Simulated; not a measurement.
# As2O6Tl6B2, r2SCAN: a self-consistent calculation at fixed positions

Program: an electronic-structure code (development build), plane waves with its own PAW datasets. The cell is a known structure type with other elements put in, then strained and with its atoms displaced. It was generated, and needn't be a real material.

## Input

Lengths are in Å, energies in eV and positions fractional. Keys for the starting density, mixing and convergence are left out.

```yaml
crystal:
  lattice:
    - [5.201203, -0.002962, 0.058539]
    - [-2.603167, 4.576538, -0.059245]
    - [0.144081, -0.085191, 12.902434]
  atoms:
    - { symbol: As, position: [0.999687, 0.002722, 7.2e-05] }
    - { symbol: As, position: [0.995788, 0.994698, 0.498604] }
    - { symbol: O, position: [0.529351, 0.056973, 0.250465] }
    - { symbol: O, position: [0.478202, 0.517772, 0.749367] }
    - { symbol: O, position: [0.95487, 0.479168, 0.249736] }
    - { symbol: O, position: [0.471982, 0.955376, 0.751596] }
    - { symbol: O, position: [0.516933, 0.476281, 0.248038] }
    - { symbol: O, position: [0.048282, 0.524759, 0.74971] }
    - { symbol: Tl, position: [0.335617, 0.662278, 0.100435] }
    - { symbol: Tl, position: [0.663561, 0.331768, 0.597611] }
    - { symbol: Tl, position: [0.330576, 0.661097, 0.401586] }
    - { symbol: Tl, position: [0.668866, 0.330429, 0.902687] }
    - { symbol: B, position: [0.331849, 0.65932, 0.749184] }
    - { symbol: B, position: [0.659671, 0.336668, 0.250541] }
    - { symbol: Tl, position: [0.99432, 0.991927, 0.250841] }
    - { symbol: Tl, position: [0.0018, 0.004287, 0.74888] }
kpoints:
  mp_grid: { grid: [4, 4, 2], shift: [0.0, 0.5, 0.5] }
magnetization:
  spin_polarized: false
scf:
  occupations: { method: fermi_dirac, width: 0.0247 }
hamiltonian:
  pseudopotentials: { kind: paw }
  xc: r2scan
basis:
  ecutwfc: 500
```

## Result

- Free energy: -82204.8323 eV per cell, -5137.8020 eV per atom (its zero depends on the PAW datasets)
- Energy extrapolated to zero smearing: -82204.8255 eV per cell
- Valence electrons: 150
- k-points at the start of the run: 16
- Spin: not polarised

Electrons near each atom are the smooth valence density's integral over a sphere (radii in Å: As 1.40, O 0.95, Tl 1.40, B 1.15). The spheres may overlap, only waves up to 11 Å⁻¹ are summed, and the values aren't ionic charges.

| Atom | Electrons |
|---|---|
| As 1 | 13.69 |
| As 2 | 13.70 |
| O 3 | 5.92 |
| O 4 | 5.91 |
| O 5 | 5.87 |
| O 6 | 5.84 |
| O 7 | 5.94 |
| O 8 | 5.93 |
| Tl 9 | 11.12 |
| Tl 10 | 11.12 |
| Tl 11 | 11.12 |
| Tl 12 | 11.12 |
| B 13 | 6.25 |
| B 14 | 6.47 |
| Tl 15 | 11.11 |
| Tl 16 | 11.10 |

Long-wave Fourier components of the smooth valence density, as its integral over the cell times exp(-iG·r), in electrons:

| h k l | d, Å | Re | Im |
|---|---|---|---|
| 0 0 1 | 12.899 | -0.16 | -0.38 |
| 0 0 2 | 6.450 | -19.5 | 0.00 |
| 0 1 0 | 4.575 | 11.2 | -0.51 |
| 1 -1 0 | 4.523 | 12.3 | 0.09 |
| 1 0 0 | 4.519 | 11.7 | 0.28 |
| 0 1 -1 | 4.330 | -9.83 | -1.15 |
| 1 -1 1 | 4.303 | 9.20 | -0.01 |
| 0 0 3 | 4.300 | -0.14 | -0.14 |
| 0 1 1 | 4.294 | 9.81 | -0.19 |
| 1 0 1 | 4.282 | -8.83 | 0.04 |
| 1 0 -1 | 4.248 | 8.48 | 0.00 |
| 1 -1 -1 | 4.234 | -9.45 | 0.95 |
| 0 1 -2 | 3.755 | 12.4 | -0.55 |
| 1 -1 2 | 3.749 | 12.1 | -0.17 |

This state isn't known to be the ground state.
